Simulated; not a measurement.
# Ge2Co2Pd2, a composed functional: a self-consistent calculation at fixed positions

Program: an electronic-structure code (development build), plane waves with its own PAW datasets. The cell is a known structure type with other elements put in, then strained and with its atoms displaced. It was generated, and needn't be a real material.

## Input

Lengths are in Å, energies in eV and positions fractional. Keys for the starting density, mixing and convergence are left out.

```yaml
crystal:
  lattice:
    - [4.054379, 0.025889, 0.031494]
    - [-2.004769, 3.505567, -0.005323]
    - [0.039598, 0.015133, 5.176983]
  atoms:
    - { symbol: Ge, position: [0.409067, 0.68544, 0.772254] }
    - { symbol: Ge, position: [0.686, 0.35587, 0.25388] }
    - { symbol: Co, position: [0.337001, 0.715004, 0.204531] }
    - { symbol: Co, position: [0.628619, 0.369575, 0.725417] }
    - { symbol: Pd, position: [0.026518, 0.059866, 0.020095] }
    - { symbol: Pd, position: [0.961614, 0.984187, 0.520601] }
kpoints:
  mp_grid: { grid: [5, 5, 4], shift: [0.0, 0.0, 0.0] }
magnetization:
  spin_polarized: false
scf:
  occupations: { method: tetrahedron }
  lower_state_search: "off"
hamiltonian:
  pseudopotentials: { kind: paw }
  xc: { exchange: rpw86, correlation: lyp }
basis:
  ecutwfc: 420
```

## Result

- Free energy: -32984.0303 eV per cell, -5497.3384 eV per atom (its zero depends on the PAW datasets)
- Valence electrons: 98
- k-points at the start of the run: 51
- Spin: not polarised

Electrons near each atom are the smooth valence density's integral over a sphere (radii in Å: Ge 1.40, Co 1.39, Pd 1.40). The spheres may overlap, only waves up to 11 Å⁻¹ are summed, and the values aren't ionic charges.

| Atom | Electrons |
|---|---|
| Ge 1 | 14.13 |
| Ge 2 | 13.45 |
| Co 3 | 17.25 |
| Co 4 | 17.56 |
| Pd 5 | 17.83 |
| Pd 6 | 17.74 |

Long-wave Fourier components of the smooth valence density, as its integral over the cell times exp(-iG·r), in electrons:

| h k l | d, Å | Re | Im |
|---|---|---|---|
| 0 0 1 | 5.176 | 3.35 | 0.38 |
| 1 0 0 | 3.532 | -4.02 | 3.16 |
| 0 1 0 | 3.518 | 2.13 | 1.25 |
| 1 -1 0 | 3.493 | 8.22 | 1.53 |
| 1 0 1 | 2.940 | -7.28 | -16.6 |
| 0 1 1 | 2.918 | 3.33 | -2.58 |
| 1 -1 1 | 2.910 | 0.42 | 17.8 |
| 0 1 -1 | 2.902 | -4.45 | 4.55 |
| 1 0 -1 | 2.896 | 4.53 | -3.41 |
| 1 -1 -1 | 2.882 | -5.78 | -4.43 |
| 0 0 2 | 2.588 | -18.5 | -12.2 |
| 1 0 2 | 2.104 | 33.8 | -3.10 |
| 0 1 2 | 2.091 | 31.5 | -5.68 |
| 1 -1 2 | 2.090 | 26.1 | 5.43 |

This state isn't known to be the ground state.
